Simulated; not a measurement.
# Co, r2SCAN: a self-consistent calculation at fixed positions

Program: an electronic-structure code (development build), plane waves with its own PAW datasets. The cell is a known structure type with other elements put in, then strained and with its atoms displaced. It was generated, and needn't be a real material.

## Input

Lengths are in Å, energies in eV and positions fractional. Keys for the starting density, mixing and convergence are left out.

```yaml
crystal:
  lattice:
    - [-1.506643, 1.515852, 1.220952]
    - [1.532777, -1.511149, 1.246981]
    - [1.485398, 1.489904, -1.21524]
  atoms:
    - { symbol: Co, position: [0.039798, 0.996382, 0.015145] }
kpoints:
  mp_grid: { grid: [9, 9, 8], shift: [0.5, 0.0, 0.5] }
magnetization:
  spin_polarized: false
scf:
  occupations: { method: fermi_dirac, width: 0.015 }
  lower_state_search: "off"
hamiltonian:
  pseudopotentials: { kind: paw }
  xc: r2scan
basis:
  ecutwfc: 500
```

## Result

- Free energy: -5130.7807 eV per cell, -5130.7807 eV per atom (its zero depends on the PAW datasets)
- Energy extrapolated to zero smearing: -5130.7798 eV per cell
- Valence electrons: 17
- k-points at the start of the run: 324
- Spin: not polarised

Electrons near each atom are the smooth valence density's integral over a sphere (radii in Å: Co 1.39). The spheres may overlap, only waves up to 11 Å⁻¹ are summed, and the values aren't ionic charges.

| Atom | Electrons |
|---|---|
| Co 1 | 17.03 |

Long-wave Fourier components of the smooth valence density, as its integral over the cell times exp(-iG·r), in electrons:

| h k l | d, Å | Re | Im |
|---|---|---|---|
| 1 -1 0 | 2.145 | 9.72 | -2.72 |
| 0 0 1 | 2.115 | 9.93 | -0.95 |
| 0 1 0 | 1.930 | 9.25 | 0.21 |
| 1 0 0 | 1.911 | 8.88 | -2.27 |
| 0 1 -1 | 1.903 | 9.06 | 1.07 |
| 1 0 -1 | 1.891 | 8.95 | -1.40 |
| 1 -1 -1 | 1.509 | 7.03 | -1.26 |
| 1 -1 1 | 1.503 | 6.63 | -2.56 |
| 1 1 -1 | 1.234 | 5.32 | -0.71 |
| 1 -2 0 | 1.197 | 4.83 | -1.47 |
| 1 -2 1 | 1.189 | 4.61 | -1.90 |
| 0 1 1 | 1.188 | 4.97 | -0.36 |
| 2 -1 0 | 1.183 | 4.29 | -2.47 |
| 1 0 1 | 1.182 | 4.64 | -1.67 |

This state isn't known to be the ground state.
